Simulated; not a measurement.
# Tb6O9, r2SCAN: a self-consistent calculation at fixed positions

Program: an electronic-structure code (development build), plane waves with its own PAW datasets. The cell matches entry 2002285 of the Crystallography Open Database, at 1.039 times its volume per atom.

## Input

Lengths are in Å, energies in eV and positions fractional. Keys for the starting density, mixing and convergence are left out.

```yaml
crystal:
  lattice:
    - [0.0, 3.58168, 0.0]
    - [7.105623, -1.79084, 0.0]
    - [1.548418, 0.0, -8.692775]
  atoms:
    - { symbol: Tb, position: [0.6349, 0.2698, 0.5114] }
    - { symbol: Tb, position: [0.3651, 0.7302, 0.4886] }
    - { symbol: Tb, position: [0.6901, 0.3802, 0.8616] }
    - { symbol: Tb, position: [0.3099, 0.6198, 0.1384] }
    - { symbol: Tb, position: [0.9666, 0.9332, 0.8129] }
    - { symbol: Tb, position: [0.0334, 0.0668, 0.1871] }
    - { symbol: O, position: [0.128, 0.256, 0.724] }
    - { symbol: O, position: [0.872, 0.744, 0.276] }
    - { symbol: O, position: [0.827, 0.654, 0.976] }
    - { symbol: O, position: [0.173, 0.346, 0.024] }
    - { symbol: O, position: [0.793, 0.586, 0.627] }
    - { symbol: O, position: [0.207, 0.414, 0.373] }
    - { symbol: O, position: [0.478, 0.956, 0.665] }
    - { symbol: O, position: [0.522, 0.044, 0.335] }
    - { symbol: O, position: [0.5, 0.0, 0.0] }
kpoints:
  mp_grid: { grid: [5, 3, 2], shift: [0.5, 0.5, 0.0] }
magnetization:
  spin_polarized: false
scf:
  occupations: { method: fermi_dirac }
  lower_state_search: standard
hamiltonian:
  pseudopotentials: { kind: paw }
  xc: r2scan
basis:
  ecutwfc: 500
```

## Result

- Free energy: -64855.4207 eV per cell, -4323.6947 eV per atom (its zero depends on the PAW datasets)
- Energy extrapolated to zero smearing: -64855.4097 eV per cell
- Valence electrons: 168
- k-points at the start of the run: 16
- Spin: not polarised

Electrons near each atom are the smooth valence density's integral over a sphere (radii in Å: Tb 1.40, O 0.95). The spheres may overlap, only waves up to 11 Å⁻¹ are summed, and the values aren't ionic charges.

| Atom | Electrons |
|---|---|
| Tb 1 | 16.72 |
| Tb 2 | 16.72 |
| Tb 3 | 16.83 |
| Tb 4 | 16.83 |
| Tb 5 | 16.91 |
| Tb 6 | 16.91 |
| O 7 | 5.69 |
| O 8 | 5.69 |
| O 9 | 5.76 |
| O 10 | 5.76 |
| O 11 | 5.69 |
| O 12 | 5.69 |
| O 13 | 5.75 |
| O 14 | 5.75 |
| O 15 | 5.63 |

Long-wave Fourier components of the smooth valence density, as its integral over the cell times exp(-iG·r), in electrons:

| h k l | d, Å | Re | Im |
|---|---|---|---|
| 0 0 1 | 8.693 | 2.62 | 0.00 |
| 0 1 0 | 6.995 | 1.99 | 0.00 |
| 0 1 1 | 5.987 | 10.9 | 0.00 |
| 0 1 -1 | 5.036 | -8.81 | 0.00 |
| 0 0 2 | 4.346 | 3.38 | 0.00 |
| 0 1 2 | 4.021 | -14.0 | 0.00 |
| 0 2 0 | 3.498 | -1.32 | 0.00 |
| 1 0 0 | 3.470 | -1.95 | 0.00 |
| 1 -1 0 | 3.470 | -1.97 | 0.00 |
| 0 2 1 | 3.462 | -7.29 | 0.00 |
| 0 1 -2 | 3.432 | -28.9 | 0.00 |
| 1 0 1 | 3.272 | -2.17 | 0.00 |
| 1 -1 -1 | 3.272 | -2.14 | 0.00 |
| 1 0 -1 | 3.175 | 43.9 | 0.00 |

This state isn't known to be the ground state.
